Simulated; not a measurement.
# YOs2Ge2, a composed functional: a self-consistent calculation at fixed positions

Program: an electronic-structure code (development build), plane waves with its own PAW datasets. The cell is a known structure type with other elements put in, then strained and with its atoms displaced. It was generated, and needn't be a real material.

## Input

Lengths are in Å, energies in eV and positions fractional. Keys for the starting density, mixing and convergence are left out.

```yaml
crystal:
  lattice:
    - [-0.035476, 4.343539, 0.000276]
    - [4.236593, -0.035476, -0.00166]
    - [2.102504, 2.153708, -4.916838]
  atoms:
    - { symbol: "Y", position: [0.055989, 0.956735, 0.898382] }
    - { symbol: Os, position: [0.823151, 0.224368, 0.496958] }
    - { symbol: Os, position: [0.148733, 0.729184, 0.532228] }
    - { symbol: Ge, position: [0.345515, 0.428018, 0.272955] }
    - { symbol: Ge, position: [0.641902, 0.64921, 0.750615] }
kpoints:
  mp_grid: { grid: [3, 3, 2], shift: [0, 0, 0] }
magnetization:
  spin_polarized: false
scf:
  occupations: { method: gaussian, width: 0.0946 }
hamiltonian:
  pseudopotentials: { kind: paw }
  xc:
    exchange: pbe
    correlation: pbe
    exx: { coeff: 0.125, omega: 0.293 }
basis:
  ecutwfc: 420
```

## Result

The hybrid ran on the mesh above. Its free energy and density were then corrected to a 5×5×4 mesh, by adding the change that a PBE run showed between the two meshes.

- Free energy: -35207.4196 eV per cell, -7041.4839 eV per atom (its zero depends on the PAW datasets)
- Valence electrons: 71
- k-points at the start of the run: 10
- Spin: not polarised

Electrons near each atom are the smooth valence density's integral over a sphere (radii in Å: Y 1.40, Os 1.40, Ge 1.40). The spheres may overlap, only waves up to 11 Å⁻¹ are summed, and the values aren't ionic charges.

| Atom | Electrons |
|---|---|
| Y 1 | 9.14 |
| Os 2 | 15.41 |
| Os 3 | 15.63 |
| Ge 4 | 13.94 |
| Ge 5 | 14.25 |

Long-wave Fourier components of the smooth valence density, as its integral over the cell times exp(-iG·r), in electrons:

| h k l | d, Å | Re | Im |
|---|---|---|---|
| 0 0 1 | 4.916 | -20.7 | 7.31 |
| 1 0 0 | 3.973 | 5.30 | -1.87 |
| 1 0 1 | 3.973 | -20.0 | 2.64 |
| 0 1 1 | 3.892 | -11.0 | 9.24 |
| 0 1 0 | 3.889 | -9.55 | 5.95 |
| 1 -1 0 | 3.058 | 6.88 | 3.11 |
| 1 1 1 | 3.008 | 6.52 | -4.89 |
| 1 0 -1 | 2.616 | 7.87 | -3.77 |
| 1 0 2 | 2.616 | 20.1 | 1.60 |
| 1 -1 -1 | 2.597 | 8.23 | -5.60 |
| 1 -1 1 | 2.596 | 20.9 | -1.48 |
| 0 1 2 | 2.593 | 17.5 | -1.58 |
| 0 1 -1 | 2.591 | 17.6 | -3.36 |
| 1 1 2 | 2.566 | 14.6 | 5.17 |

This state isn't known to be the ground state.
